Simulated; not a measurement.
# CoV3, r2SCAN: a self-consistent calculation at fixed positions

Program: an electronic-structure code (development build), plane waves with its own PAW datasets. The cell is a known structure type with other elements put in, at an estimated volume. It was generated, and needn't be a real material.

## Input

Lengths are in Å, energies in eV and positions fractional. Keys for the starting density, mixing and convergence are left out.

```yaml
crystal:
  lattice:
    - [4.56951129, 0.0, 0.0]
    - [0.0, 4.56951129, 0.0]
    - [0.0, 0.0, 4.56951129]
  atoms:
    - { symbol: Co, position: [0.0, 0.0, 0.0] }
    - { symbol: V, position: [0.5, 0.0, 0.5] }
    - { symbol: V, position: [0.0, 0.5, 0.5] }
    - { symbol: V, position: [0.5, 0.5, 0.0] }
kpoints:
  mp_grid: { grid: [4, 4, 4], shift: [0.5, 0.5, 0.5] }
magnetization:
  spin_polarized: false
scf:
  occupations: { method: fermi_dirac }
  lower_state_search: "off"
hamiltonian:
  pseudopotentials: { kind: paw }
  xc: r2scan
basis:
  ecutwfc: 500
```

## Result

- Free energy: -13873.7150 eV per cell, -3468.4287 eV per atom (its zero depends on the PAW datasets)
- Energy extrapolated to zero smearing: -13873.4943 eV per cell
- Valence electrons: 56
- k-points at the start of the run: 4
- Spin: not polarised

Electrons near each atom are the smooth valence density's integral over a sphere (radii in Å: Co 1.39, V 1.40). The spheres may overlap, only waves up to 11 Å⁻¹ are summed, and the values aren't ionic charges.

| Atom | Electrons |
|---|---|
| Co 1 | 15.91 |
| V 2 | 11.46 |
| V 3 | 11.46 |
| V 4 | 11.46 |

Long-wave Fourier components of the smooth valence density, as its integral over the cell times exp(-iG·r), in electrons:

| h k l | d, Å | Re | Im |
|---|---|---|---|
| 0 0 1 | 4.569 | 4.35 | 0.00 |
| 0 1 0 | 4.569 | 4.35 | 0.00 |
| 1 0 0 | 4.569 | 4.35 | 0.00 |
| 0 1 1 | 3.231 | 4.44 | 0.00 |
| 0 1 -1 | 3.231 | 4.44 | 0.00 |
| 1 0 1 | 3.231 | 4.44 | 0.00 |
| 1 0 -1 | 3.231 | 4.44 | 0.00 |
| 1 1 0 | 3.231 | 4.44 | 0.00 |
| 1 -1 0 | 3.231 | 4.44 | 0.00 |
| 1 1 1 | 2.638 | 33.8 | 0.00 |
| 1 1 -1 | 2.638 | 33.8 | 0.00 |
| 1 -1 1 | 2.638 | 33.8 | 0.00 |
| 1 -1 -1 | 2.638 | 33.8 | 0.00 |
| 0 0 2 | 2.285 | 30.1 | 0.00 |

This state isn't known to be the ground state.
